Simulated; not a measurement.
# O6NiCa2Mo, a composed functional: a self-consistent calculation at fixed positions

Program: an electronic-structure code (development build), plane waves with its own PAW datasets. The cell is a slab in vacuum. It was generated, and needn't be a real material.

## Input

Lengths are in Å, energies in eV and positions fractional. Keys for the starting density, mixing and convergence are left out.

```yaml
crystal:
  lattice:
    - [5.235482, 0.0, 0.0]
    - [2.498964, 4.631665, 0.0]
    - [0.0, 0.0, 20.22815543]
  atoms:
    - { symbol: O, position: [0.452375, 0.939182, 0.52810074] }
    - { symbol: O, position: [0.282099, 0.285549, 0.42179701] }
    - { symbol: O, position: [0.786123, 0.293871, 0.42020638] }
    - { symbol: O, position: [0.942149, 0.941494, 0.5289361] }
    - { symbol: O, position: [0.951718, 0.453052, 0.53062236] }
    - { symbol: O, position: [0.310005, 0.781475, 0.42198367] }
    - { symbol: Ni, position: [0.780315, 0.768125, 0.57979362], spin: 2.0 }
    - { symbol: Ca, position: [0.448116, 0.441889, 0.52739156] }
    - { symbol: Ca, position: [0.808746, 0.787884, 0.42312724] }
    - { symbol: Mo, position: [0.119807, 0.10315, 0.47464383], spin: 2.0 }
kpoints:
  mp_grid: { grid: [4, 4, 1], shift: [0.0, 0.5, 0.0] }
magnetization:
  spin_polarized: true
scf:
  occupations: { method: fermi_dirac }
hamiltonian:
  pseudopotentials: { kind: paw }
  xc: { exchange: r2scan, correlation: pbe }
efield:
  axis: 3
  dipole_correction: true
  amplitude: -0.116
basis:
  ecutwfc: 500
```

## Result

- Free energy: -17869.7538 eV per cell, -1786.9754 eV per atom (its zero depends on the PAW datasets)
- Energy extrapolated to zero smearing: -17869.7469 eV per cell
- Valence electrons: 88
- k-points at the start of the run: 8
- Spin: collinear
- Total spin moment of the cell: about 2.0 μB

Electrons near each atom are the smooth valence density's integral over a sphere (radii in Å: O 0.95, Ni 1.38, Ca 1.40, Mo 1.40). The spheres may overlap, only waves up to 11 Å⁻¹ are summed, and the values aren't ionic charges. The spin moments are the program's own, from other spheres that don't overlap.

| Atom | Electrons | Spin moment, μB |
|---|---|---|
| O 1 | 5.85 | 0.09 |
| O 2 | 5.69 | 0.03 |
| O 3 | 5.68 | 0.03 |
| O 4 | 5.85 | 0.10 |
| O 5 | 5.83 | 0.10 |
| O 6 | 5.72 | 0.02 |
| Ni 7 | 18.33 | 1.33 |
| Ca 8 | 8.36 | 0.00 |
| Ca 9 | 8.32 | 0.00 |
| Mo 10 | 14.09 | 0.01 |

Long-wave Fourier components of the smooth valence density, as its integral over the cell times exp(-iG·r), in electrons:

| h k l | d, Å | Re | Im |
|---|---|---|---|
| 0 0 1 | 20.228 | -81.0 | -1.80 |
| 0 0 2 | 10.114 | 62.2 | 2.48 |
| 0 0 3 | 6.743 | -36.6 | -1.34 |
| 0 0 4 | 5.057 | 11.0 | -1.59 |
| 0 1 0 | 4.632 | 8.14 | 10.8 |
| 1 0 0 | 4.608 | 9.38 | 9.48 |
| 0 1 1 | 4.515 | -15.5 | -9.53 |
| 0 1 -1 | 4.515 | -0.08 | -8.15 |
| 1 1 0 | 4.508 | -13.6 | -2.90 |
| 1 0 1 | 4.492 | -16.4 | -7.68 |
| 1 0 -1 | 4.492 | -1.06 | -7.38 |
| 1 1 1 | 4.400 | 8.01 | -3.43 |
| 1 1 -1 | 4.400 | 15.4 | 10.1 |
| 0 1 2 | 4.211 | 20.2 | 5.07 |

This state isn't known to be the ground state.
